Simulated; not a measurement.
# SrRbS2, a composed functional: a self-consistent calculation at fixed positions

Program: an electronic-structure code (development build), plane waves with its own PAW datasets. The cell is a known structure type with other elements put in, then strained and with its atoms displaced. It was generated, and needn't be a real material.

## Input

Lengths are in Å, energies in eV and positions fractional. Keys for the starting density, mixing and convergence are left out.

```yaml
crystal:
  lattice:
    - [4.07184, -0.069009, 0.020803]
    - [-2.095683, 3.67298, -0.099745]
    - [-2.016704, 1.053241, 7.871553]
  atoms:
    - { symbol: Sr, position: [0.45979, 0.478589, 0.478938] }
    - { symbol: Rb, position: [0.968213, 0.976448, 0.98647] }
    - { symbol: S, position: [0.245662, 0.765089, 0.687824] }
    - { symbol: S, position: [0.744555, 0.238673, 0.323018] }
kpoints:
  mp_grid: { grid: [3, 3, 1], shift: [0, 0, 0] }
magnetization:
  spin_polarized: false
scf:
  occupations: { method: fermi_dirac }
hamiltonian:
  pseudopotentials: { kind: paw }
  xc:
    exchange: pbe
    correlation: pbe
    exx: { coeff: 0.115, omega: 0.217 }
basis:
  ecutwfc: 420
```

## Result

The hybrid ran on the mesh above. Its free energy and density were then corrected to a 5×5×3 mesh, by adding the change that a PBE run showed between the two meshes.

- Free energy: -8622.6266 eV per cell, -2155.6567 eV per atom (its zero depends on the PAW datasets)
- Valence electrons: 31
- k-points at the start of the run: 5
- Spin: not polarised

Electrons near each atom are the smooth valence density's integral over a sphere (radii in Å: Sr 1.40, Rb 1.40, S 1.32). The spheres may overlap, only waves up to 11 Å⁻¹ are summed, and the values aren't ionic charges.

| Atom | Electrons |
|---|---|
| Sr 1 | 8.25 |
| Rb 2 | 7.47 |
| S 3 | 5.21 |
| S 4 | 5.36 |

Long-wave Fourier components of the smooth valence density, as its integral over the cell times exp(-iG·r), in electrons:

| h k l | d, Å | Re | Im |
|---|---|---|---|
| 0 0 1 | 7.904 | -5.39 | -0.34 |
| 0 0 2 | 3.952 | 6.14 | 2.92 |
| 0 1 0 | 3.618 | 0.05 | -0.05 |
| 1 -1 -1 | 3.545 | 1.87 | 0.05 |
| 1 -1 0 | 3.478 | 3.69 | 0.61 |
| 1 0 0 | 3.457 | -0.44 | -0.34 |
| 0 1 1 | 3.428 | 3.77 | 2.84 |
| 1 0 -1 | 3.373 | 4.18 | 0.80 |
| 0 1 -1 | 3.168 | 14.6 | 0.44 |
| 1 -1 -2 | 3.036 | 12.8 | -0.70 |
| 1 0 1 | 2.994 | 13.2 | 2.85 |
| 1 -1 1 | 2.914 | 2.01 | -0.52 |
| 1 0 -2 | 2.839 | 3.09 | 0.51 |
| 0 1 2 | 2.819 | 2.91 | -0.74 |

This state isn't known to be the ground state.
